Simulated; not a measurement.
# Ce2H4, a composed functional +U: a self-consistent calculation at fixed positions

Program: an electronic-structure code (development build), plane waves with its own PAW datasets. The cell is a known structure type with other elements put in, at an estimated volume. It was generated, and needn't be a real material.

## Input

Lengths are in Å, energies in eV and positions fractional. Keys for the starting density, mixing and convergence are left out.

```yaml
crystal:
  lattice:
    - [2.635498, 5.270996, 2.635498]
    - [2.635498, 0.0, 2.635498]
    - [-2.635498, 0.0, 2.635498]
  atoms:
    - { symbol: Ce, position: [0.0, 0.0, 0.0], spin: 1.0 }
    - { symbol: Ce, position: [0.5, 0.0, 0.5], spin: 1.0 }
    - { symbol: H, position: [0.25, 0.25, 0.0] }
    - { symbol: H, position: [0.75, 0.25, 0.5] }
    - { symbol: H, position: [0.25, 0.75, 0.5] }
    - { symbol: H, position: [0.75, 0.75, 0.0] }
kpoints:
  mp_grid: { grid: [4, 6, 5], shift: [0.0, 0.0, 0.5] }
magnetization:
  spin_polarized: true
scf:
  occupations: { method: fermi_dirac, width: 0.0135 }
hamiltonian:
  pseudopotentials: { kind: paw }
  xc: { exchange: r2scan, correlation: pbe }
  hubbard:
    projectors: all-electron-ortho-atomic
    sites: [{ species: Ce, l: f, u: 6.59, j: 0.67 }]
basis:
  ecutwfc: 500
```

## Result

- Free energy: -13245.0356 eV per cell, -2207.5059 eV per atom (its zero depends on the PAW datasets)
- Energy extrapolated to zero smearing: -13245.0353 eV per cell
- Valence electrons: 28
- k-points at the start of the run: 62 (the crystal's symmetry wasn't imposed)
- Spin: collinear
- Total spin moment of the cell: about 2.1 μB

Electrons near each atom are the smooth valence density's integral over a sphere (radii in Å: Ce 1.40, H 0.66). The spheres may overlap, only waves up to 11 Å⁻¹ are summed, and the values aren't ionic charges. The spin moments are the program's own, from other spheres that don't overlap.

| Atom | Electrons | Spin moment, μB |
|---|---|---|
| Ce 1 | 9.38 | 0.92 |
| Ce 2 | 9.38 | 0.92 |
| H 3 | 0.74 | 0.00 |
| H 4 | 0.74 | 0.00 |
| H 5 | 0.74 | 0.00 |
| H 6 | 0.74 | 0.00 |

Long-wave Fourier components of the smooth valence density, as its integral over the cell times exp(-iG·r), in electrons:

| h k l | d, Å | Re | Im |
|---|---|---|---|
| 1 0 1 | 3.043 | 9.34 | 0.00 |
| 1 0 -1 | 3.043 | 9.34 | 0.00 |
| 2 1 0 | 3.043 | 9.33 | 0.00 |
| 0 1 0 | 3.043 | 9.34 | 0.00 |
| 1 1 1 | 2.635 | 4.33 | 0.00 |
| 1 1 -1 | 2.635 | 4.33 | 0.00 |
| 2 0 0 | 2.635 | 4.36 | 0.00 |
| 0 0 2 | 1.864 | 4.04 | 0.00 |
| 3 1 -1 | 1.864 | 4.00 | 0.00 |
| 1 -1 -1 | 1.864 | 4.00 | 0.00 |
| 2 2 0 | 1.864 | 4.05 | 0.00 |
| 3 1 1 | 1.864 | 4.00 | 0.00 |
| 1 -1 1 | 1.864 | 4.00 | 0.00 |
| 1 1 2 | 1.667 | -0.06 | 0.00 |

This state isn't known to be the ground state. An open f shell has many self-consistent states, and a run often ends in a higher one.
